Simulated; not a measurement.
# ZnSO6La2, r2SCAN: a self-consistent calculation at fixed positions

Program: an electronic-structure code (development build), plane waves with its own PAW datasets. The cell is a known structure type with other elements put in, at an estimated volume, with no exact symmetry. It was generated, and needn't be a real material.

## Input

Lengths are in Å, energies in eV and positions fractional. Keys for the starting density, mixing and convergence are left out.

```yaml
crystal:
  lattice:
    - [-0.02189033, 4.18386035, 4.10974757]
    - [4.15494786, -0.00321622, 4.09107346]
    - [4.14067957, 4.15091796, 0.01105105]
  atoms:
    - { symbol: Zn, position: [0.506392, 0.486496, 0.50209] }
    - { symbol: S, position: [0.0031, 0.994964, 0.001803] }
    - { symbol: O, position: [0.729126, 0.271378, 0.27539] }
    - { symbol: O, position: [0.277155, 0.736447, 0.27153] }
    - { symbol: O, position: [0.275574, 0.727645, 0.723619] }
    - { symbol: O, position: [0.727719, 0.283154, 0.723382] }
    - { symbol: O, position: [0.268289, 0.284783, 0.724706] }
    - { symbol: O, position: [0.725718, 0.71413, 0.285971] }
    - { symbol: La, position: [0.249595, 0.241838, 0.254588] }
    - { symbol: La, position: [0.732064, 0.741383, 0.758374] }
kpoints:
  mp_grid: { grid: [4, 4, 4], shift: [0.5, 0.0, 0.5] }
magnetization:
  spin_polarized: false
scf:
  occupations: { method: fermi_dirac }
  lower_state_search: "off"
hamiltonian:
  pseudopotentials: { kind: paw }
  xc: r2scan
basis:
  ecutwfc: 500
```

## Result

- Free energy: -20173.3015 eV per cell, -2017.3301 eV per atom (its zero depends on the PAW datasets)
- Energy extrapolated to zero smearing: -20173.2859 eV per cell
- Valence electrons: 76
- k-points at the start of the run: 32
- Spin: not polarised

Electrons near each atom are the smooth valence density's integral over a sphere (radii in Å: Zn 1.40, S 1.32, O 0.95, La 1.40). The spheres may overlap, only waves up to 11 Å⁻¹ are summed, and the values aren't ionic charges.

| Atom | Electrons |
|---|---|
| Zn 1 | 13.35 |
| S 2 | 4.79 |
| O 3 | 5.61 |
| O 4 | 5.57 |
| O 5 | 5.57 |
| O 6 | 5.60 |
| O 7 | 5.62 |
| O 8 | 5.60 |
| La 9 | 7.89 |
| La 10 | 7.90 |

Long-wave Fourier components of the smooth valence density, as its integral over the cell times exp(-iG·r), in electrons:

| h k l | d, Å | Re | Im |
|---|---|---|---|
| 1 0 0 | 4.809 | -11.4 | 0.32 |
| 0 1 0 | 4.780 | -11.4 | -0.65 |
| 1 1 1 | 4.776 | -10.5 | -0.13 |
| 0 0 1 | 4.759 | -11.3 | 0.12 |
| 1 0 1 | 4.169 | 12.2 | -1.12 |
| 0 1 1 | 4.159 | 12.2 | -0.25 |
| 1 1 0 | 4.095 | 12.4 | -2.01 |
| 1 -1 0 | 2.957 | 9.91 | -1.23 |
| 2 1 1 | 2.932 | 9.87 | 1.25 |
| 1 1 2 | 2.932 | 9.96 | 0.40 |
| 1 0 -1 | 2.920 | 9.89 | -0.06 |
| 1 2 1 | 2.915 | 9.86 | 1.01 |
| 0 1 -1 | 2.911 | 10.1 | 1.98 |
| 2 0 1 | 2.521 | -3.37 | 0.64 |

This state isn't known to be the ground state.
